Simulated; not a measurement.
# O8Zn4Sr4, PBE: a self-consistent calculation at fixed positions

Program: an electronic-structure code (development build), plane waves with its own PAW datasets. The cell is a slab in vacuum. It was generated, and needn't be a real material.

## Input

Lengths are in Å, energies in eV and positions fractional. Keys for the starting density, mixing and convergence are left out.

```yaml
crystal:
  lattice:
    - [3.37183, 0.0, 0.0]
    - [0.019365, -11.162718, 0.0]
    - [0.0, 0.0, 14.058965]
  atoms:
    - { symbol: O, position: [0.252812, 0.450563, 0.349378] }
    - { symbol: O, position: [0.710183, 0.951467, 0.358942] }
    - { symbol: O, position: [0.801169, 0.542073, 0.160542] }
    - { symbol: O, position: [0.250477, 0.044879, 0.162703] }
    - { symbol: Zn, position: [0.32889, 0.607674, 0.158358] }
    - { symbol: Zn, position: [0.734668, 0.151034, 0.13893] }
    - { symbol: Zn, position: [0.793435, 0.36096, 0.357037] }
    - { symbol: Zn, position: [0.271091, 0.867617, 0.386351] }
    - { symbol: O, position: [0.288613, 0.736184, 0.275856] }
    - { symbol: O, position: [0.771124, 0.260512, 0.030552] }
    - { symbol: O, position: [0.68047, 0.256202, 0.21709] }
    - { symbol: O, position: [0.175238, 0.747814, 0.063559] }
    - { symbol: Sr, position: [0.273348, 0.131702, 0.341032] }
    - { symbol: Sr, position: [0.725545, 0.633668, 0.388469] }
    - { symbol: Sr, position: [0.736019, 0.84626, 0.160417] }
    - { symbol: Sr, position: [0.250976, 0.366593, 0.140782] }
kpoints:
  mp_grid: { grid: [5, 2, 1], shift: [0.5, 0.0, 0.0] }
magnetization:
  spin_polarized: false
scf:
  occupations: { method: fermi_dirac }
  lower_state_search: "off"
hamiltonian:
  pseudopotentials: { kind: paw }
  xc: pbe
basis:
  ecutwfc: 420
```

## Result

- Free energy: -31993.2026 eV per cell, -1999.5752 eV per atom (its zero depends on the PAW datasets)
- Energy extrapolated to zero smearing: -31993.0348 eV per cell
- Valence electrons: 136
- k-points at the start of the run: 6
- Spin: not polarised

Electrons near each atom are the smooth valence density's integral over a sphere (radii in Å: O 0.95, Zn 1.40, Sr 1.40). The spheres may overlap, only waves up to 11 Å⁻¹ are summed, and the values aren't ionic charges.

| Atom | Electrons |
|---|---|
| O 1 | 5.61 |
| O 2 | 5.64 |
| O 3 | 5.72 |
| O 4 | 5.57 |
| Zn 5 | 12.10 |
| Zn 6 | 12.63 |
| Zn 7 | 11.56 |
| Zn 8 | 11.69 |
| O 9 | 5.60 |
| O 10 | 5.45 |
| O 11 | 5.84 |
| O 12 | 5.47 |
| Sr 13 | 8.08 |
| Sr 14 | 8.08 |
| Sr 15 | 8.13 |
| Sr 16 | 8.27 |

Long-wave Fourier components of the smooth valence density, as the integral over the cell of the density times exp(-iG·r), in electrons:

| h k l | d, Å | Re | Im |
|---|---|---|---|
| 0 0 1 | 14.059 | 7.49 | -99.9 |
| 0 1 0 | 11.163 | -3.93 | -1.80 |
| 0 1 1 | 8.742 | -3.91 | -4.14 |
| 0 1 -1 | 8.742 | -0.91 | -10.5 |
| 0 0 2 | 7.029 | -24.2 | -5.02 |
| 0 1 2 | 5.948 | -3.14 | 5.32 |
| 0 1 -2 | 5.948 | 6.65 | -0.77 |
| 0 2 0 | 5.581 | -12.7 | 1.14 |
| 0 2 1 | 5.188 | -12.2 | -9.40 |
| 0 2 -1 | 5.188 | -10.6 | -19.9 |
| 0 0 3 | 4.686 | -1.50 | -34.1 |
| 0 2 2 | 4.371 | -27.1 | 11.0 |
| 0 2 -2 | 4.371 | 19.0 | -2.04 |
| 0 1 3 | 4.321 | 5.72 | -2.88 |

This state isn't known to be the ground state.
